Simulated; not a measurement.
# LaAs3Ir, a composed functional: a self-consistent calculation at fixed positions

Program: an electronic-structure code (development build), plane waves with its own PAW datasets. The cell is a known structure type with other elements put in, then strained and with its atoms displaced. It was generated, and needn't be a real material.

## Input

Lengths are in Å, energies in eV and positions fractional. Keys for the starting density, mixing and convergence are left out.

```yaml
crystal:
  lattice:
    - [-0.03262, 4.547238, -0.055024]
    - [4.7241, -0.03262, -0.020893]
    - [2.369744, 2.320526, -5.186886]
  atoms:
    - { symbol: La, position: [0.952459, 0.011546, 0.981619], spin: 0.0 }
    - { symbol: As, position: [0.784788, 0.272397, 0.446237], spin: 0.0 }
    - { symbol: As, position: [0.275495, 0.775032, 0.505274], spin: 0.0 }
    - { symbol: Ir, position: [0.618341, 0.688517, 0.692459], spin: 1.0 }
    - { symbol: As, position: [0.403036, 0.415993, 0.200727], spin: 0.0 }
kpoints:
  mp_grid: { grid: [3, 3, 2], shift: [0, 0, 0] }
magnetization:
  spin_polarized: true
scf:
  occupations: { method: fermi_dirac }
hamiltonian:
  pseudopotentials: { kind: paw }
  xc: { preset: r2scan0, exx: 0.15 }
basis:
  ecutwfc: 500
```

## Result

The hybrid ran on the mesh above. Its free energy and density were then corrected to a 5×4×4 mesh, by adding the change that an r2SCAN run showed between the two meshes.

- Free energy: -32805.6379 eV per cell, -6561.1276 eV per atom (its zero depends on the PAW datasets)
- Valence electrons: 73
- k-points at the start of the run: 10
- Spin: collinear
- Total spin moment of the cell: about 0.1 μB

Electrons near each atom are the smooth valence density's integral over a sphere (radii in Å: La 1.40, As 1.40, Ir 1.40). The spheres may overlap, only waves up to 11 Å⁻¹ are summed, and the values aren't ionic charges. The spin moments are the program's own, from other spheres that don't overlap.

| Atom | Electrons | Spin moment, μB |
|---|---|---|
| La 1 | 8.06 | 0.01 |
| As 2 | 14.10 | 0.01 |
| As 3 | 14.32 | 0.00 |
| Ir 4 | 16.13 | 0.03 |
| As 5 | 14.11 | 0.01 |

Long-wave Fourier components of the smooth valence density, as its integral over the cell times exp(-iG·r), in electrons:

| h k l | d, Å | Re | Im |
|---|---|---|---|
| 0 0 1 | 5.148 | -18.7 | -2.05 |
| 0 1 1 | 4.309 | -16.9 | -0.53 |
| 0 1 0 | 4.278 | -8.91 | 5.53 |
| 1 0 1 | 4.197 | -5.01 | -2.33 |
| 1 0 0 | 4.121 | -12.8 | 3.46 |
| 1 -1 0 | 3.299 | 3.41 | 8.13 |
| 1 1 1 | 3.252 | 4.92 | 4.14 |
| 1 -1 1 | 2.792 | 18.7 | 1.30 |
| 0 1 2 | 2.789 | 22.4 | 6.24 |
| 1 1 2 | 2.780 | 19.3 | 0.15 |
| 1 0 2 | 2.772 | 9.09 | 9.83 |
| 0 1 -1 | 2.764 | 17.7 | -10.7 |
| 1 -1 -1 | 2.764 | 24.3 | -2.52 |
| 1 1 0 | 2.720 | 21.7 | -5.41 |

This state isn't known to be the ground state.
